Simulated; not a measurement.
# V2O8, r2SCAN +U: a self-consistent calculation at fixed positions

Program: an electronic-structure code (development build), plane waves with its own PAW datasets. The cell is a known structure type with other elements put in, at an estimated volume. It was generated, and needn't be a real material.

## Input

Lengths are in Å, energies in eV and positions fractional. Keys for the starting density, mixing and convergence are left out.

```yaml
crystal:
  lattice:
    - [3.733026, 3.733026, 0.0]
    - [-3.733026, 3.733026, 0.0]
    - [1.866513, 1.866513, -3.714715]
  atoms:
    - { symbol: V, position: [0.0, 0.0, 0.0], spin: 2.0 }
    - { symbol: V, position: [0.5, 0.5, 0.0], spin: 2.0 }
    - { symbol: O, position: [0.25, 0.25, 0.0], spin: 0.0 }
    - { symbol: O, position: [0.75, 0.75, 0.0], spin: 0.0 }
    - { symbol: O, position: [0.25, 0.75, 0.0], spin: 0.0 }
    - { symbol: O, position: [0.75, 0.25, 0.0], spin: 0.0 }
    - { symbol: O, position: [0.2277, 0.0, 0.5446], spin: 0.0 }
    - { symbol: O, position: [0.7277, 0.5, 0.5446], spin: 0.0 }
    - { symbol: O, position: [0.2723, 0.5, 0.4554], spin: 0.0 }
    - { symbol: O, position: [0.7723, 0.0, 0.4554], spin: 0.0 }
kpoints:
  mp_grid: { grid: [4, 4, 5], shift: [0.0, 0.0, 0.5] }
magnetization:
  spin_polarized: true
scf:
  occupations: { method: fermi_dirac }
hamiltonian:
  pseudopotentials: { kind: paw }
  xc: r2scan
  hubbard:
    projectors: all-electron-ortho-atomic
    sites: [{ species: V, l: d, u: 3.93, j: 0.69 }]
basis:
  ecutwfc: 500
```

## Result

- Free energy: -10363.1388 eV per cell, -1036.3139 eV per atom (its zero depends on the PAW datasets)
- Energy extrapolated to zero smearing: -10363.0704 eV per cell
- Valence electrons: 74
- k-points at the start of the run: 33
- Spin: collinear
- Total spin moment of the cell: about -6.0 μB

Electrons near each atom are the smooth valence density's integral over a sphere (radii in Å: V 1.40, O 0.95). The spheres may overlap, only waves up to 11 Å⁻¹ are summed, and the values aren't ionic charges. The spin moments are the program's own, from other spheres that don't overlap.

| Atom | Electrons | Spin moment, μB |
|---|---|---|
| V 1 | 14.86 | 0.48 |
| V 2 | 14.86 | 0.48 |
| O 3 | 5.57 | -0.74 |
| O 4 | 5.57 | -0.74 |
| O 5 | 5.57 | -0.74 |
| O 6 | 5.57 | -0.74 |
| O 7 | 5.50 | -0.85 |
| O 8 | 5.50 | -0.85 |
| O 9 | 5.50 | -0.85 |
| O 10 | 5.50 | -0.85 |

Long-wave Fourier components of the smooth valence density, as its integral over the cell times exp(-iG·r), in electrons:

| h k l | d, Å | Re | Im |
|---|---|---|---|
| 0 0 1 | 3.715 | 19.4 | 0.00 |
| 1 1 0 | 3.336 | 19.9 | 0.00 |
| 1 -1 0 | 3.336 | 19.9 | 0.00 |
| 1 1 1 | 3.336 | 19.9 | 0.00 |
| 1 -1 1 | 3.336 | 19.9 | 0.00 |
| 0 2 0 | 2.640 | 14.9 | 0.00 |
| 2 0 1 | 2.640 | 14.9 | 0.00 |
| 0 2 1 | 2.152 | -13.3 | 0.00 |
| 0 2 -1 | 2.152 | -13.3 | 0.00 |
| 2 0 0 | 2.152 | -13.3 | 0.00 |
| 2 0 2 | 2.152 | -13.3 | 0.00 |
| 1 1 2 | 2.064 | 6.45 | 0.00 |
| 1 1 -1 | 2.064 | 6.45 | 0.00 |
| 1 -1 2 | 2.064 | 6.45 | 0.00 |

This state isn't known to be the ground state.
